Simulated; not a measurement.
# Ba2F2Zn2Sb2, LDA: a self-consistent calculation at fixed positions

Program: an electronic-structure code (development build), plane waves with its own PAW datasets. The cell is strained, with displaced atoms. It was generated, and needn't be a real material.

## Input

Lengths are in Å, energies in eV and positions fractional. Keys for the starting density, mixing and convergence are left out.

```yaml
crystal:
  lattice:
    - [4.483977, 0.007198, -0.018635]
    - [0.007198, 4.510455, 0.003404]
    - [-0.041057, 0.007499, 9.978813]
  atoms:
    - { symbol: Ba, position: [0.709487, 0.769635, 0.338033] }
    - { symbol: Ba, position: [0.281166, 0.231306, 0.680781] }
    - { symbol: F, position: [0.251225, 0.752075, 0.512436] }
    - { symbol: F, position: [0.769694, 0.253956, 0.506715] }
    - { symbol: Zn, position: [0.259585, 0.733124, 0.992481] }
    - { symbol: Zn, position: [0.704743, 0.265795, 0.022384] }
    - { symbol: Sb, position: [0.23415, 0.21803, 0.171326] }
    - { symbol: Sb, position: [0.786497, 0.745448, 0.802011] }
kpoints:
  mp_grid: { grid: [4, 4, 2], shift: [0.0, 0.5, 0.5] }
magnetization:
  spin_polarized: false
scf:
  occupations: { method: fermi_dirac, width: 0.048 }
  lower_state_search: "off"
hamiltonian:
  pseudopotentials: { kind: paw }
  xc: lda
basis:
  ecutwfc: 420
```

## Result

- Free energy: -32318.3255 eV per cell, -4039.7907 eV per atom (its zero depends on the PAW datasets)
- Energy extrapolated to zero smearing: -32318.3252 eV per cell
- Valence electrons: 88
- k-points at the start of the run: 16
- Spin: not polarised

Electrons near each atom are the smooth valence density's integral over a sphere (radii in Å: Ba 1.40, F 0.96, Zn 1.40, Sb 1.40). The spheres may overlap, only waves up to 11 Å⁻¹ are summed, and the values aren't ionic charges.

| Atom | Electrons |
|---|---|
| Ba 1 | 7.31 |
| Ba 2 | 7.34 |
| F 3 | 6.63 |
| F 4 | 6.63 |
| Zn 5 | 11.04 |
| Zn 6 | 11.08 |
| Sb 7 | 13.22 |
| Sb 8 | 13.15 |

Long-wave Fourier components of the smooth valence density, as its integral over the cell times exp(-iG·r), in electrons:

| h k l | d, Å | Re | Im |
|---|---|---|---|
| 0 0 1 | 9.979 | 12.0 | 1.27 |
| 0 0 2 | 4.989 | 9.84 | -5.36 |
| 0 1 0 | 4.510 | 1.27 | 0.18 |
| 1 0 0 | 4.484 | -1.48 | -0.77 |
| 0 1 1 | 4.112 | -14.3 | -4.18 |
| 0 1 -1 | 4.108 | 11.2 | 0.15 |
| 1 0 -1 | 4.103 | 7.30 | -4.67 |
| 1 0 1 | 4.077 | -10.4 | -0.66 |
| 1 0 -2 | 3.349 | 14.1 | -2.82 |
| 0 1 2 | 3.348 | -26.7 | -2.91 |
| 0 1 -2 | 3.343 | 20.2 | 0.17 |
| 0 0 3 | 3.326 | -4.32 | -6.27 |
| 1 0 2 | 3.321 | -21.0 | -1.16 |
| 1 1 0 | 3.185 | 2.97 | -0.08 |

This state isn't known to be the ground state.
